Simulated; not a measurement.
# GaSmAg2, PBE: a self-consistent calculation at fixed positions

Program: an electronic-structure code (development build), plane waves with its own PAW datasets. The cell is a known structure type with other elements put in, then strained and with its atoms displaced. It was generated, and needn't be a real material.

## Input

Lengths are in Å, energies in eV and positions fractional. Keys for the starting density, mixing and convergence are left out.

```yaml
crystal:
  lattice:
    - [0.076437, 3.592828, 3.3999]
    - [3.461178, 0.139946, 3.336392]
    - [3.527122, 3.595264, 0.074002]
  atoms:
    - { symbol: Ga, position: [0.972349, 0.008621, 0.970665] }
    - { symbol: Sm, position: [0.501063, 0.518564, 0.51821] }
    - { symbol: Ag, position: [0.256524, 0.272626, 0.227813] }
    - { symbol: Ag, position: [0.737824, 0.770173, 0.733851] }
kpoints:
  mp_grid: { grid: [5, 5, 5], shift: [0.5, 0.0, 0.0] }
magnetization:
  spin_polarized: false
scf:
  occupations: { method: fermi_dirac }
  lower_state_search: "off"
hamiltonian:
  pseudopotentials: { kind: paw }
  xc: pbe
basis:
  ecutwfc: 420
```

## Result

- Free energy: -27204.9826 eV per cell, -6801.2457 eV per atom (its zero depends on the PAW datasets)
- Energy extrapolated to zero smearing: -27204.5836 eV per cell
- Valence electrons: 67
- k-points at the start of the run: 63
- Spin: not polarised

Electrons near each atom are the smooth valence density's integral over a sphere (radii in Å: Ga 1.40, Sm 1.40, Ag 1.40). The spheres may overlap, only waves up to 11 Å⁻¹ are summed, and the values aren't ionic charges.

| Atom | Electrons |
|---|---|
| Ga 1 | 11.90 |
| Sm 2 | 13.80 |
| Ag 3 | 18.14 |
| Ag 4 | 18.12 |

Long-wave Fourier components of the smooth valence density, as its integral over the cell times exp(-iG·r), in electrons:

| h k l | d, Å | Re | Im |
|---|---|---|---|
| 1 1 1 | 4.075 | 0.67 | 5.76 |
| 1 0 0 | 3.961 | -2.40 | 1.84 |
| 0 0 1 | 3.959 | -0.03 | 3.21 |
| 0 1 0 | 3.864 | -0.57 | 0.72 |
| 1 0 1 | 3.520 | -8.60 | -1.63 |
| 0 1 1 | 3.454 | -8.47 | -0.61 |
| 1 1 0 | 3.329 | -7.91 | 3.12 |
| 1 1 2 | 2.517 | 35.4 | 4.06 |
| 2 1 1 | 2.469 | 35.1 | 2.46 |
| 1 -1 0 | 2.417 | 35.0 | 5.69 |
| 1 2 1 | 2.399 | 34.4 | -3.08 |
| 1 0 -1 | 2.395 | 35.0 | -1.48 |
| 0 1 -1 | 2.372 | 34.0 | -7.02 |
| 2 1 2 | 2.157 | -1.25 | 6.33 |

This state isn't known to be the ground state.
